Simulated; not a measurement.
# Si4La2, r2SCAN: a self-consistent calculation at fixed positions

Program: an electronic-structure code (development build), plane waves with its own PAW datasets. The cell is strained, with displaced atoms. It was generated, and needn't be a real material.

## Input

Lengths are in Å, energies in eV and positions fractional. Keys for the starting density, mixing and convergence are left out.

```yaml
crystal:
  lattice:
    - [-0.0228, 4.299673, -0.018621]
    - [4.29133, -0.0228, 0.031703]
    - [2.083353, 2.16834, -6.847081]
  atoms:
    - { symbol: Si, position: [0.419916, 0.382175, 0.206724] }
    - { symbol: Si, position: [0.159265, 0.665958, 0.673214] }
    - { symbol: Si, position: [0.337615, 0.867935, 0.315816] }
    - { symbol: Si, position: [0.582499, 0.582133, 0.823925] }
    - { symbol: La, position: [0.001079, 0.989604, 0.993931] }
    - { symbol: La, position: [0.72844, 0.261517, 0.484921] }
kpoints:
  mp_grid: { grid: [5, 5, 3], shift: [0.0, 0.0, 0.0] }
magnetization:
  spin_polarized: false
scf:
  occupations: { method: cold, width: 0.0924 }
  lower_state_search: "off"
hamiltonian:
  pseudopotentials: { kind: paw }
  xc: r2scan
basis:
  ecutwfc: 500
```

## Result

- Free energy: -15088.8714 eV per cell, -2514.8119 eV per atom (its zero depends on the PAW datasets)
- Energy extrapolated to zero smearing: -15088.8721 eV per cell
- Valence electrons: 38
- k-points at the start of the run: 38
- Spin: not polarised

Electrons near each atom are the smooth valence density's integral over a sphere (radii in Å: Si 1.40, La 1.40). The spheres may overlap, only waves up to 11 Å⁻¹ are summed, and the values aren't ionic charges.

| Atom | Electrons |
|---|---|
| Si 1 | 3.72 |
| Si 2 | 3.53 |
| Si 3 | 3.72 |
| Si 4 | 3.45 |
| La 5 | 8.26 |
| La 6 | 8.33 |

Long-wave Fourier components of the smooth valence density, as its integral over the cell times exp(-iG·r), in electrons:

| h k l | d, Å | Re | Im |
|---|---|---|---|
| 0 0 1 | 6.853 | -0.46 | -0.84 |
| 1 0 1 | 4.112 | 4.25 | -1.96 |
| 0 1 0 | 4.112 | 2.77 | -2.88 |
| 1 0 0 | 4.092 | 1.69 | 2.57 |
| 0 1 1 | 4.078 | 2.24 | 3.13 |
| 0 0 2 | 3.426 | 5.46 | 1.64 |
| 0 1 -1 | 3.151 | 5.77 | 5.00 |
| 1 0 2 | 3.144 | 3.66 | 4.45 |
| 1 0 -1 | 3.118 | 4.74 | -4.68 |
| 0 1 2 | 3.105 | 5.12 | -3.67 |
| 1 -1 0 | 3.053 | 0.04 | -1.74 |
| 1 1 1 | 3.021 | 0.02 | -0.06 |
| 1 -1 1 | 2.806 | 7.79 | 0.93 |
| 1 -1 -1 | 2.772 | 8.40 | 0.07 |

This state isn't known to be the ground state.
